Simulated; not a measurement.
# BaZrO3, PBE: a self-consistent calculation at fixed positions

Program: an electronic-structure code (development build), plane waves with its own PAW datasets. The cell is a known structure type with other elements put in, then strained and with its atoms displaced. It was generated, and needn't be a real material.

## Input

Lengths are in Å, energies in eV and positions fractional. Keys for the starting density, mixing and convergence are left out.

```yaml
crystal:
  lattice:
    - [-4.049765, -0.064337, -0.069585]
    - [0.003889, -2.773464, 2.840108]
    - [0.095518, 2.94611, 3.012223]
  atoms:
    - { symbol: Ba, position: [0.98206, 0.979605, 0.992374] }
    - { symbol: Zr, position: [0.526861, 0.501188, 0.519641] }
    - { symbol: O, position: [0.014563, 0.520793, 0.498167] }
    - { symbol: O, position: [0.481321, 0.994077, 0.506911] }
    - { symbol: O, position: [0.481368, 0.514381, 0.989559] }
kpoints:
  mp_grid: { grid: [5, 5, 4], shift: [0.0, 0.0, 0.0] }
magnetization:
  spin_polarized: false
scf:
  occupations: { method: fermi_dirac, width: 0.0324 }
  lower_state_search: "off"
hamiltonian:
  pseudopotentials: { kind: paw }
  xc: pbe
basis:
  ecutwfc: 420
```

## Result

- Free energy: -11843.7843 eV per cell, -2368.7569 eV per atom (its zero depends on the PAW datasets)
- Energy extrapolated to zero smearing: -11843.7843 eV per cell
- Valence electrons: 40
- k-points at the start of the run: 51
- Spin: not polarised

Electrons near each atom are the smooth valence density's integral over a sphere (radii in Å: Ba 1.40, Zr 1.40, O 0.95). The spheres may overlap, only waves up to 11 Å⁻¹ are summed, and the values aren't ionic charges.

| Atom | Electrons |
|---|---|
| Ba 1 | 7.44 |
| Zr 2 | 10.89 |
| O 3 | 5.80 |
| O 4 | 5.82 |
| O 5 | 5.75 |

Long-wave Fourier components of the smooth valence density, as its integral over the cell times exp(-iG·r), in electrons:

| h k l | d, Å | Re | Im |
|---|---|---|---|
| 0 0 1 | 4.209 | -7.69 | 1.78 |
| 1 0 0 | 4.047 | -7.55 | 0.19 |
| 0 1 0 | 3.969 | -7.62 | 2.08 |
| 1 0 -1 | 2.986 | 4.68 | 0.92 |
| 0 1 1 | 2.921 | 4.38 | -0.58 |
| 0 1 -1 | 2.855 | 4.27 | 0.61 |
| 1 0 1 | 2.852 | 4.08 | -1.26 |
| 1 -1 0 | 2.835 | 4.07 | -0.56 |
| 1 1 0 | 2.832 | 4.18 | 0.16 |
| 1 -1 -1 | 2.406 | 9.03 | 1.16 |
| 1 1 -1 | 2.367 | 8.69 | 0.32 |
| 1 1 1 | 2.333 | 8.71 | 1.77 |
| 1 -1 1 | 2.300 | 8.57 | 2.55 |
| 0 0 2 | 2.104 | 14.5 | -0.52 |

This state isn't known to be the ground state.
